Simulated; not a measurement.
# Yb2Co4, PBE: a self-consistent calculation at fixed positions

Program: an electronic-structure code (development build), plane waves with its own PAW datasets. The cell is strained, with displaced atoms. It was generated, and needn't be a real material.

## Input

Lengths are in Å, energies in eV and positions fractional. Keys for the starting density, mixing and convergence are left out.

```yaml
crystal:
  lattice:
    - [-0.167365, 3.597163, 3.725389]
    - [3.565585, -0.058334, 3.616358]
    - [3.562269, 3.484816, -0.055018]
  atoms:
    - { symbol: Yb, position: [0.000334, 0.077016, 0.949164] }
    - { symbol: Yb, position: [0.25926, 0.227659, 0.276527] }
    - { symbol: Co, position: [0.662683, 0.604517, 0.669291] }
    - { symbol: Co, position: [0.152978, 0.604039, 0.635397] }
    - { symbol: Co, position: [0.683108, 0.620215, 0.167142] }
    - { symbol: Co, position: [0.660365, 0.040273, 0.589655] }
kpoints:
  mp_grid: { grid: [4, 4, 4], shift: [0.0, 0.0, 0.0] }
magnetization:
  spin_polarized: true
scf:
  occupations: { method: fermi_dirac }
hamiltonian:
  pseudopotentials: { kind: paw }
  xc: pbe
basis:
  ecutwfc: 420
```

## Result

- Free energy: -48093.5054 eV per cell, -8015.5842 eV per atom (its zero depends on the PAW datasets)
- Energy extrapolated to zero smearing: -48093.3274 eV per cell
- Valence electrons: 116
- k-points at the start of the run: 36
- Spin: collinear
- Total spin moment of the cell: about 5.5 μB

Electrons near each atom are the smooth valence density's integral over a sphere (radii in Å: Yb 1.40, Co 1.39). The spheres may overlap, only waves up to 11 Å⁻¹ are summed, and the values aren't ionic charges. The spin moments are the program's own, from other spheres that don't overlap.

| Atom | Electrons | Spin moment, μB |
|---|---|---|
| Yb 1 | 22.31 | 0.24 |
| Yb 2 | 22.23 | 0.21 |
| Co 3 | 17.03 | 1.37 |
| Co 4 | 16.62 | 1.35 |
| Co 5 | 16.57 | 1.51 |
| Co 6 | 16.90 | 1.38 |

Long-wave Fourier components of the smooth valence density, as the integral over the cell of the density times exp(-iG·r), in electrons:

| h k l | d, Å | Re | Im |
|---|---|---|---|
| 1 0 0 | 4.349 | 5.47 | 6.57 |
| 0 1 0 | 4.183 | 0.33 | -4.25 |
| 0 0 1 | 4.171 | -6.44 | 5.69 |
| 1 1 1 | 4.091 | 4.85 | -4.05 |
| 1 1 0 | 3.695 | -11.7 | -9.89 |
| 0 1 1 | 3.642 | -7.61 | -6.44 |
| 1 0 1 | 3.567 | 4.16 | 8.42 |
| 1 0 -1 | 2.653 | 28.4 | -5.26 |
| 1 -1 0 | 2.610 | 29.9 | 6.86 |
| 2 1 1 | 2.584 | 26.5 | -0.56 |
| 0 1 -1 | 2.550 | 24.1 | -6.21 |
| 1 2 1 | 2.538 | 30.8 | -21.0 |
| 1 1 2 | 2.491 | 31.4 | 19.9 |
| 2 1 0 | 2.264 | 33.7 | 10.1 |

This state isn't known to be the ground state.
